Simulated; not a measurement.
# Pb4Te4Pd6, r2SCAN +U: a self-consistent calculation at fixed positions

Program: an electronic-structure code (development build), plane waves with its own PAW datasets. The cell is strained, with displaced atoms. It was generated, and needn't be a real material.

## Input

Lengths are in Å, energies in eV and positions fractional. Keys for the starting density, mixing and convergence are left out.

```yaml
crystal:
  lattice:
    - [8.644901, 0.007387, 0.006279]
    - [0.005101, 5.928513, -0.028209]
    - [0.004613, -0.03001, 6.325447]
  atoms:
    - { symbol: Pb, position: [0.244784, 0.747034, 0.810052] }
    - { symbol: Pb, position: [0.753447, 0.251111, 0.188145] }
    - { symbol: Pb, position: [0.252575, 0.257363, 0.249108] }
    - { symbol: Pb, position: [0.747788, 0.757305, 0.733214] }
    - { symbol: Te, position: [0.94553, 0.236843, 0.673199] }
    - { symbol: Te, position: [0.554005, 0.261594, 0.66103] }
    - { symbol: Te, position: [0.4525, 0.755365, 0.337184] }
    - { symbol: Te, position: [0.046909, 0.746055, 0.333325] }
    - { symbol: Pd, position: [0.248475, 0.249522, 0.804291] }
    - { symbol: Pd, position: [0.749449, 0.742211, 0.218625] }
    - { symbol: Pd, position: [0.996571, 0.997807, 0.005513] }
    - { symbol: Pd, position: [0.503733, 0.495675, 0.00415] }
    - { symbol: Pd, position: [0.502857, 0.990158, 0.002257] }
    - { symbol: Pd, position: [0.013149, 0.505442, 0.99496] }
kpoints:
  mp_grid: { grid: [2, 3, 3], shift: [0.0, 0.0, 0.5] }
magnetization:
  spin_polarized: false
scf:
  occupations: { method: fermi_dirac }
  lower_state_search: "off"
hamiltonian:
  pseudopotentials: { kind: paw }
  xc: r2scan
  hubbard: { projectors: atomic, sites: [{ species: Pd, l: d, u_eff: 3.95 }] }
basis:
  ecutwfc: 500
```

## Result

- Free energy: -117579.6183 eV per cell, -8398.5442 eV per atom (its zero depends on the PAW datasets)
- Energy extrapolated to zero smearing: -117579.5774 eV per cell
- Valence electrons: 228
- k-points at the start of the run: 10
- Spin: not polarised

Electrons near each atom are the smooth valence density's integral over a sphere (radii in Å: Pb 1.40, Te 1.40, Pd 1.40). The spheres may overlap, only waves up to 11 Å⁻¹ are summed, and the values aren't ionic charges.

| Atom | Electrons |
|---|---|
| Pb 1 | 11.97 |
| Pb 2 | 11.96 |
| Pb 3 | 11.93 |
| Pb 4 | 11.89 |
| Te 5 | 14.15 |
| Te 6 | 14.11 |
| Te 7 | 14.16 |
| Te 8 | 14.17 |
| Pd 9 | 17.38 |
| Pd 10 | 17.39 |
| Pd 11 | 17.50 |
| Pd 12 | 17.47 |
| Pd 13 | 17.44 |
| Pd 14 | 17.51 |

Eigenvalues of the Hubbard occupation matrices (for one spin):

- Pd 9 4d: 0.96 0.97 0.98 0.98 0.99
- Pd 10 4d: 0.96 0.97 0.98 0.99 0.99
- Pd 11 4d: 0.94 0.98 0.98 0.99 0.99
- Pd 12 4d: 0.94 0.98 0.98 0.99 0.99
- Pd 13 4d: 0.94 0.98 0.98 0.99 0.99
- Pd 14 4d: 0.94 0.98 0.98 0.99 0.99

Long-wave Fourier components of the smooth valence density, as its integral over the cell times exp(-iG·r), in electrons:

| h k l | d, Å | Re | Im |
|---|---|---|---|
| 1 0 0 | 8.645 | 0.35 | 0.90 |
| 0 0 1 | 6.325 | 53.1 | -1.16 |
| 0 1 0 | 5.928 | -0.80 | 1.37 |
| 1 0 1 | 5.108 | 15.4 | -2.77 |
| 1 0 -1 | 5.101 | -12.8 | -5.14 |
| 1 1 0 | 4.893 | -13.2 | 2.00 |
| 1 -1 0 | 4.885 | 15.7 | 1.63 |
| 0 1 -1 | 4.346 | -31.4 | -3.18 |
| 2 0 0 | 4.322 | 27.6 | -3.39 |
| 0 1 1 | 4.305 | 30.6 | -1.56 |
| 1 1 -1 | 3.883 | -6.46 | -1.42 |
| 1 -1 1 | 3.883 | 4.77 | 0.96 |
| 1 1 1 | 3.857 | -7.49 | 3.26 |
| 1 -1 -1 | 3.850 | 7.46 | 2.14 |

This state isn't known to be the ground state.
